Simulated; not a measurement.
# Pt4Er4Ge4, r2SCAN: a self-consistent calculation at fixed positions

Program: an electronic-structure code (development build), plane waves with its own PAW datasets. The cell is a known structure type with other elements put in, at an estimated volume. It was generated, and needn't be a real material.

## Input

Lengths are in Å, energies in eV and positions fractional. Keys for the starting density, mixing and convergence are left out.

```yaml
crystal:
  lattice:
    - [7.02145, 0.0, 0.0]
    - [0.0, 4.192137, 0.0]
    - [0.0, 0.0, 8.083089]
  atoms:
    - { symbol: Pt, position: [0.14473, 0.25, 0.06331] }
    - { symbol: Pt, position: [0.35527, 0.75, 0.56331] }
    - { symbol: Pt, position: [0.64473, 0.25, 0.43669] }
    - { symbol: Pt, position: [0.85527, 0.75, 0.93669] }
    - { symbol: Er, position: [0.02709, 0.25, 0.68275] }
    - { symbol: Er, position: [0.47291, 0.75, 0.18275] }
    - { symbol: Er, position: [0.52709, 0.25, 0.81725] }
    - { symbol: Er, position: [0.97291, 0.75, 0.31725] }
    - { symbol: Ge, position: [0.25502, 0.25, 0.3786] }
    - { symbol: Ge, position: [0.24498, 0.75, 0.8786] }
    - { symbol: Ge, position: [0.75502, 0.25, 0.1214] }
    - { symbol: Ge, position: [0.74498, 0.75, 0.6214] }
kpoints:
  mp_grid: { grid: [3, 4, 3], shift: [0.0, 0.0, 0.0] }
magnetization:
  spin_polarized: false
scf:
  occupations: { method: fermi_dirac }
  lower_state_search: standard
hamiltonian:
  pseudopotentials: { kind: paw }
  xc: r2scan
basis:
  ecutwfc: 500
```

## Result

- Free energy: -115757.6123 eV per cell, -9646.4677 eV per atom (its zero depends on the PAW datasets)
- Energy extrapolated to zero smearing: -115756.8566 eV per cell
- Valence electrons: 216
- k-points at the start of the run: 12
- Spin: not polarised

Electrons near each atom are the smooth valence density's integral over a sphere (radii in Å: Pt 1.40, Er 1.40, Ge 1.40). The spheres may overlap, only waves up to 11 Å⁻¹ are summed, and the values aren't ionic charges.

| Atom | Electrons |
|---|---|
| Pt 1 | 16.99 |
| Pt 2 | 16.99 |
| Pt 3 | 16.99 |
| Pt 4 | 16.99 |
| Er 5 | 19.98 |
| Er 6 | 19.98 |
| Er 7 | 19.98 |
| Er 8 | 19.98 |
| Ge 9 | 13.07 |
| Ge 10 | 13.07 |
| Ge 11 | 13.07 |
| Ge 12 | 13.07 |

Long-wave Fourier components of the smooth valence density, as its integral over the cell times exp(-iG·r), in electrons:

| h k l | d, Å | Re | Im |
|---|---|---|---|
| 1 0 1 | 5.301 | 5.16 | 0.00 |
| 1 0 -1 | 5.301 | 5.16 | 0.00 |
| 0 0 2 | 4.042 | -5.25 | 0.00 |
| 0 1 1 | 3.721 | 9.86 | 0.00 |
| 0 1 -1 | 3.721 | -9.86 | 0.00 |
| 2 0 0 | 3.511 | 5.81 | 0.00 |
| 1 0 2 | 3.503 | 5.96 | 0.00 |
| 1 0 -2 | 3.503 | -5.96 | 0.00 |
| 1 1 1 | 3.288 | -0.67 | 0.00 |
| 1 1 -1 | 3.288 | -0.67 | 0.00 |
| 1 -1 1 | 3.288 | 0.67 | 0.00 |
| 1 -1 -1 | 3.288 | 0.67 | 0.00 |
| 2 0 1 | 3.220 | 2.78 | 0.00 |
| 2 0 -1 | 3.220 | -2.78 | 0.00 |

This state isn't known to be the ground state.
